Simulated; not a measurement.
# Zn2Cu2P2O2, PBE: a self-consistent calculation at fixed positions

Program: an electronic-structure code (development build), plane waves with its own PAW datasets. The cell is a known structure type with other elements put in, then strained and with its atoms displaced. It was generated, and needn't be a real material.

## Input

Lengths are in Å, energies in eV and positions fractional. Keys for the starting density, mixing and convergence are left out.

```yaml
crystal:
  lattice:
    - [3.502869, 0.12393, 0.022139]
    - [0.12393, 3.552139, -0.04706]
    - [0.048049, -0.102136, 7.590209]
  atoms:
    - { symbol: Zn, position: [0.21895, 0.304736, 0.690156] }
    - { symbol: Zn, position: [0.768894, 0.750349, 0.368047] }
    - { symbol: Cu, position: [0.694489, 0.221756, 0.975992], spin: 1.0 }
    - { symbol: Cu, position: [0.257083, 0.702892, 0.999989], spin: -1.0 }
    - { symbol: P, position: [0.247496, 0.256892, 0.195787] }
    - { symbol: P, position: [0.741317, 0.802607, 0.792916] }
    - { symbol: O, position: [0.766297, 0.286746, 0.52504] }
    - { symbol: O, position: [0.262474, 0.688964, 0.511596] }
kpoints:
  mp_grid: { grid: [5, 5, 3], shift: [0.5, 0.5, 0.5] }
magnetization:
  spin_polarized: true
scf:
  occupations: { method: fermi_dirac }
hamiltonian:
  pseudopotentials: { kind: paw }
  xc: pbe
basis:
  ecutwfc: 420
```

## Result

- Free energy: -22528.4607 eV per cell, -2816.0576 eV per atom (its zero depends on the PAW datasets)
- Energy extrapolated to zero smearing: -22528.3903 eV per cell
- Valence electrons: 84
- k-points at the start of the run: 38
- Spin: collinear
- Total spin moment of the cell: about -0.7 μB

Electrons near each atom are the smooth valence density's integral over a sphere (radii in Å: Zn 1.40, Cu 1.40, P 1.39, O 0.95). The spheres may overlap, only waves up to 11 Å⁻¹ are summed, and the values aren't ionic charges. The spin moments are the program's own, from other spheres that don't overlap.

| Atom | Electrons | Spin moment, μB |
|---|---|---|
| Zn 1 | 11.62 | -0.01 |
| Zn 2 | 11.38 | -0.01 |
| Cu 3 | 19.35 | -0.01 |
| Cu 4 | 19.19 | -0.01 |
| P 5 | 4.60 | -0.01 |
| P 6 | 4.99 | -0.01 |
| O 7 | 5.54 | -0.32 |
| O 8 | 5.56 | -0.30 |

Long-wave Fourier components of the smooth valence density, as its integral over the cell times exp(-iG·r), in electrons:

| h k l | d, Å | Re | Im |
|---|---|---|---|
| 0 0 1 | 7.588 | 15.4 | 6.28 |
| 0 0 2 | 3.794 | 28.9 | 5.13 |
| 0 1 0 | 3.545 | -7.07 | -0.27 |
| 1 0 0 | 3.496 | -3.13 | -0.86 |
| 0 1 -1 | 3.246 | -10.7 | -1.17 |
| 1 0 1 | 3.192 | 0.81 | -3.86 |
| 0 1 1 | 3.178 | 15.1 | -5.02 |
| 1 0 -1 | 3.159 | -15.1 | -3.73 |
| 0 1 -2 | 2.626 | 8.41 | 1.50 |
| 1 0 2 | 2.589 | -23.4 | 1.60 |
| 1 1 0 | 2.582 | 14.6 | 12.5 |
| 0 1 2 | 2.555 | -12.8 | 7.99 |
| 1 0 -2 | 2.553 | 11.0 | 4.75 |
| 0 0 3 | 2.529 | 29.0 | 0.33 |

This state isn't known to be the ground state.
